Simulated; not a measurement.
# Ga3Mg3Ce3, r2SCAN: a self-consistent calculation at fixed positions

Program: an electronic-structure code (development build), plane waves with its own PAW datasets. The cell is strained, with displaced atoms. It was generated, and needn't be a real material.

## Input

Lengths are in Å, energies in eV and positions fractional. Keys for the starting density, mixing and convergence are left out.

```yaml
crystal:
  lattice:
    - [3.731187, 6.322763, 0.042736]
    - [-3.568349, 6.228748, 0.013091]
    - [0.017912, 0.019475, 4.646139]
  atoms:
    - { symbol: Ga, position: [0.032111, 0.988919, 0.990719] }
    - { symbol: Ga, position: [0.349911, 0.337824, 0.495223] }
    - { symbol: Ga, position: [0.673547, 0.661629, 0.516745] }
    - { symbol: Mg, position: [0.767075, 0.231188, 0.499231] }
    - { symbol: Mg, position: [0.23329, 0.020357, 0.488931] }
    - { symbol: Mg, position: [0.003543, 0.768393, 0.483636] }
    - { symbol: Ce, position: [0.439974, 0.556914, 0.004812] }
    - { symbol: Ce, position: [0.574074, 0.999521, 0.01444] }
    - { symbol: Ce, position: [0.98655, 0.421785, 0.989281] }
kpoints:
  mp_grid: { grid: [3, 3, 4], shift: [0.0, 0.5, 0.0] }
magnetization:
  spin_polarized: false
scf:
  occupations: { method: methfessel_paxton, width: 0.1713 }
  lower_state_search: standard
hamiltonian:
  pseudopotentials: { kind: paw }
  xc: r2scan
basis:
  ecutwfc: 500
```

## Result

- Free energy: -36922.0974 eV per cell, -4102.4553 eV per atom (its zero depends on the PAW datasets)
- Energy extrapolated to zero smearing: -36922.1051 eV per cell
- Valence electrons: 105
- k-points at the start of the run: 19
- Spin: not polarised

Electrons near each atom are the smooth valence density's integral over a sphere (radii in Å: Ga 1.40, Mg 1.40, Ce 1.40). The spheres may overlap, only waves up to 11 Å⁻¹ are summed, and the values aren't ionic charges.

| Atom | Electrons |
|---|---|
| Ga 1 | 12.11 |
| Ga 2 | 12.13 |
| Ga 3 | 12.12 |
| Mg 4 | 9.02 |
| Mg 5 | 8.97 |
| Mg 6 | 8.94 |
| Ce 7 | 9.31 |
| Ce 8 | 9.28 |
| Ce 9 | 9.28 |

Long-wave Fourier components of the smooth valence density, as its integral over the cell times exp(-iG·r), in electrons:

| h k l | d, Å | Re | Im |
|---|---|---|---|
| 1 0 0 | 6.380 | 2.26 | -0.10 |
| 1 1 0 | 6.274 | 4.31 | -1.54 |
| 0 1 0 | 6.239 | 2.67 | -1.48 |
| 0 0 1 | 4.646 | -13.0 | -0.44 |
| 1 0 1 | 3.776 | 4.68 | -1.10 |
| 1 1 1 | 3.749 | 8.02 | -2.55 |
| 1 0 -1 | 3.736 | 7.62 | -2.14 |
| 0 1 -1 | 3.731 | 6.51 | 2.28 |
| 0 1 1 | 3.722 | 5.97 | -0.13 |
| 1 1 -1 | 3.719 | 3.96 | -2.53 |
| 2 1 0 | 3.670 | 17.2 | -2.56 |
| 1 -1 0 | 3.649 | 18.5 | -8.49 |
| 1 2 0 | 3.589 | 14.4 | -5.49 |
| 2 0 0 | 3.190 | 4.80 | -2.51 |

This state isn't known to be the ground state.
